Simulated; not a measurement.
# TlGa, PBE: a self-consistent calculation at fixed positions

Program: an electronic-structure code (development build), plane waves with its own PAW datasets. The cell is a known structure type with other elements put in, at an estimated volume. It was generated, and needn't be a real material.

## Input

Lengths are in Å, energies in eV and positions fractional. Keys for the starting density, mixing and convergence are left out.

```yaml
crystal:
  lattice:
    - [0.0, 2.8653, 2.8653]
    - [2.8653, 0.0, 2.8653]
    - [2.8653, 2.8653, 0.0]
  atoms:
    - { symbol: Tl, position: [0.0, 0.0, 0.0] }
    - { symbol: Ga, position: [0.5, 0.5, 0.5] }
kpoints:
  mp_grid: { grid: [5, 5, 5], shift: [0.0, 0.0, 0.0] }
magnetization:
  spin_polarized: false
scf:
  occupations: { method: fermi_dirac }
  lower_state_search: "off"
hamiltonian:
  pseudopotentials: { kind: paw }
  xc: pbe
basis:
  ecutwfc: 420
```

## Result

- Free energy: -15226.7519 eV per cell, -7613.3760 eV per atom (its zero depends on the PAW datasets)
- Energy extrapolated to zero smearing: -15226.7476 eV per cell
- Valence electrons: 26
- k-points at the start of the run: 10
- Spin: not polarised

Electrons near each atom are the smooth valence density's integral over a sphere (radii in Å: Tl 1.40, Ga 1.40). The spheres may overlap, only waves up to 11 Å⁻¹ are summed, and the values aren't ionic charges.

| Atom | Electrons |
|---|---|
| Tl 1 | 11.30 |
| Ga 2 | 11.90 |

Long-wave Fourier components of the smooth valence density, as its integral over the cell times exp(-iG·r), in electrons:

| h k l | d, Å | Re | Im |
|---|---|---|---|
| 0 0 1 | 3.309 | -1.91 | 0.00 |
| 0 1 0 | 3.309 | -1.91 | 0.00 |
| 1 0 0 | 3.309 | -1.91 | 0.00 |
| 1 1 1 | 3.309 | -1.91 | 0.00 |
| 0 1 1 | 2.865 | 15.3 | 0.00 |
| 1 0 1 | 2.865 | 15.3 | 0.00 |
| 1 1 0 | 2.865 | 15.3 | 0.00 |
| 0 1 -1 | 2.026 | 10.9 | 0.00 |
| 1 0 -1 | 2.026 | 10.9 | 0.00 |
| 1 1 2 | 2.026 | 10.9 | 0.00 |
| 1 2 1 | 2.026 | 10.9 | 0.00 |
| 1 -1 0 | 2.026 | 10.9 | 0.00 |
| 2 1 1 | 2.026 | 10.9 | 0.00 |
| 0 1 2 | 1.728 | -3.37 | 0.00 |

This state isn't known to be the ground state.
